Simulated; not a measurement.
# EuBi2Ni2, PBE +U with spin-orbit coupling: a self-consistent calculation at fixed positions

Program: an electronic-structure code (development build), plane waves with its own PAW datasets. The cell is a known structure type with other elements put in, at an estimated volume. It was generated, and needn't be a real material.

## Input

Lengths are in Å, energies in eV and positions fractional. Keys for the starting density, mixing and convergence are left out.

```yaml
crystal:
  lattice:
    - [4.606221, 0.0, 0.0]
    - [-2.303111, 3.989108, 0.0]
    - [0.0, 0.0, 7.564895]
  atoms:
    - { symbol: Eu, position: [0.0, 0.0, 0.0], spin: 7, spin_axis: [0.7572, 0.47715, 0.44606] }
    - { symbol: Bi, position: [0.6667, 0.3333, 0.24992] }
    - { symbol: Bi, position: [0.3333, 0.6667, 0.75008] }
    - { symbol: Ni, position: [0.6667, 0.3333, 0.6276], spin: 2, spin_axis: [0.7572, 0.47715, 0.44606] }
    - { symbol: Ni, position: [0.3333, 0.6667, 0.3724], spin: 2, spin_axis: [0.7572, 0.47715, 0.44606] }
kpoints:
  mp_grid: { grid: [5, 5, 3], shift: [0.0, 0.0, 0.5] }
magnetization:
  noncollinear: true
  spin_orbit: true
scf:
  occupations: { method: fermi_dirac }
hamiltonian:
  pseudopotentials: { kind: paw_fr }
  xc: pbe
  hubbard:
    projectors: all-electron-ortho-atomic
    sites:
      - { species: Eu, l: f, u_eff: 5.8 }
      - { species: Ni, l: d, u_eff: 1.12 }
basis:
  ecutwfc: 420
```

## Result

- Free energy: -45331.1684 eV per cell, -9066.2337 eV per atom (its zero depends on the PAW datasets)
- Energy extrapolated to zero smearing: -45331.0886 eV per cell
- Valence electrons: 83
- k-points at the start of the run: 38
- Spin: spinor wavefunctions
- Total spin moment of the cell: about (6.1, 3.9, -0.5) μB

Electrons near each atom are the smooth valence density's integral over a sphere (radii in Å: Eu 1.40, Bi 1.40, Ni 1.38). The spheres may overlap, only waves up to 11 Å⁻¹ are summed, and the values aren't ionic charges. The spin moments are the program's own, under a smooth weight round each atom that overlaps its neighbours', so an atom can show some of a neighbour's spin and they needn't add up to the total.

| Atom | Electrons | Spin moment (x, y, z), μB |
|---|---|---|
| Eu 1 | 14.89 | 5.45, 3.51, -0.46 |
| Bi 2 | 12.95 | 0.00, 0.00, 0.00 |
| Bi 3 | 12.95 | 0.00, 0.00, 0.00 |
| Ni 4 | 17.17 | 0.06, 0.04, 0.00 |
| Ni 5 | 17.17 | 0.06, 0.04, 0.00 |

Eigenvalues of the Hubbard occupation matrices (spin and orbital together):

- Eu 1 4f: 0.00 0.00 0.00 0.00 0.00 0.00 0.00 0.99 0.99 0.99 1.00 1.00 1.00 1.00
- Ni 4 3d: 0.86 0.86 0.87 0.89 0.89 0.89 0.92 0.92 0.93 0.93
- Ni 5 3d: 0.86 0.86 0.87 0.89 0.89 0.89 0.92 0.92 0.93 0.93

Long-wave Fourier components of the smooth valence density, as its integral over the cell times exp(-iG·r), in electrons:

| h k l | d, Å | Re | Im |
|---|---|---|---|
| 0 0 1 | 7.565 | -8.68 | 0.00 |
| 0 1 0 | 3.989 | -13.4 | 0.00 |
| 1 -1 0 | 3.989 | -13.4 | 0.00 |
| 1 0 0 | 3.989 | -13.4 | 0.00 |
| 0 0 2 | 3.782 | -8.98 | 0.00 |
| 0 1 1 | 3.529 | 23.3 | 0.00 |
| 0 1 -1 | 3.529 | 18.9 | 0.00 |
| 1 -1 1 | 3.529 | 23.3 | 0.00 |
| 1 -1 -1 | 3.529 | 19.0 | 0.00 |
| 1 0 1 | 3.529 | 18.9 | 0.00 |
| 1 0 -1 | 3.529 | 23.3 | 0.00 |
| 0 1 2 | 2.745 | -5.90 | 0.00 |
| 0 1 -2 | 2.745 | 39.2 | 0.00 |
| 1 -1 2 | 2.745 | -5.89 | 0.00 |

This state isn't known to be the ground state.
